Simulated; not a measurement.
# Hf2Hg4, a composed functional: a self-consistent calculation at fixed positions

Program: an electronic-structure code (development build), plane waves with its own PAW datasets. The cell is a known structure type with other elements put in, at an estimated volume, with no exact symmetry. It was generated, and needn't be a real material.

## Input

Lengths are in Å, energies in eV and positions fractional. Keys for the starting density, mixing and convergence are left out.

```yaml
crystal:
  lattice:
    - [0.03795659, 4.16179913, 4.1880973]
    - [4.2882756, -0.03464063, 4.26069452]
    - [4.30092072, 4.24704147, -0.04728575]
  atoms:
    - { symbol: Hf, position: [0.990965, 0.004719, 0.978573] }
    - { symbol: Hf, position: [0.251429, 0.23504, 0.242742] }
    - { symbol: Hg, position: [0.63313, 0.608519, 0.657881] }
    - { symbol: Hg, position: [0.14836, 0.643509, 0.544238] }
    - { symbol: Hg, position: [0.593532, 0.660305, 0.147879] }
    - { symbol: Hg, position: [0.59499, 0.152749, 0.608866] }
kpoints:
  mp_grid: { grid: [4, 4, 4], shift: [0.0, 0.5, 0.0] }
magnetization:
  spin_polarized: false
scf:
  occupations: { method: fermi_dirac }
  lower_state_search: "off"
hamiltonian:
  pseudopotentials: { kind: paw }
  xc: { exchange: { rpbe: 0.88, slater: 0.12 }, correlation: pbe }
basis:
  ecutwfc: 420
```

## Result

- Free energy: -86503.0007 eV per cell, -14417.1668 eV per atom (its zero depends on the PAW datasets)
- Energy extrapolated to zero smearing: -86502.8847 eV per cell
- Valence electrons: 132
- k-points at the start of the run: 32
- Spin: not polarised

Electrons near each atom are the smooth valence density's integral over a sphere (radii in Å: Hf 1.40, Hg 1.40). The spheres may overlap, only waves up to 11 Å⁻¹ are summed, and the values aren't ionic charges.

| Atom | Electrons |
|---|---|
| Hf 1 | 23.52 |
| Hf 2 | 23.53 |
| Hg 3 | 18.56 |
| Hg 4 | 18.66 |
| Hg 5 | 18.65 |
| Hg 6 | 18.56 |

Long-wave Fourier components of the smooth valence density, as its integral over the cell times exp(-iG·r), in electrons:

| h k l | d, Å | Re | Im |
|---|---|---|---|
| 0 0 1 | 4.962 | -5.32 | -3.24 |
| 0 1 0 | 4.942 | 1.41 | 1.48 |
| 1 1 1 | 4.888 | -0.26 | -1.82 |
| 1 0 0 | 4.830 | -7.07 | -3.05 |
| 0 1 1 | 4.275 | 11.2 | -0.53 |
| 1 1 0 | 4.247 | 4.33 | -1.71 |
| 1 0 1 | 4.220 | -6.22 | 3.32 |
| 0 1 -1 | 3.037 | 31.9 | -1.06 |
| 1 2 1 | 3.022 | 33.0 | 4.35 |
| 1 1 2 | 3.022 | 31.2 | 27.7 |
| 1 0 -1 | 3.004 | 37.4 | 4.19 |
| 1 -1 0 | 2.986 | 33.7 | -1.21 |
| 2 1 1 | 2.952 | 33.2 | 11.1 |
| 0 1 2 | 2.584 | 23.6 | 29.6 |

This state isn't known to be the ground state.
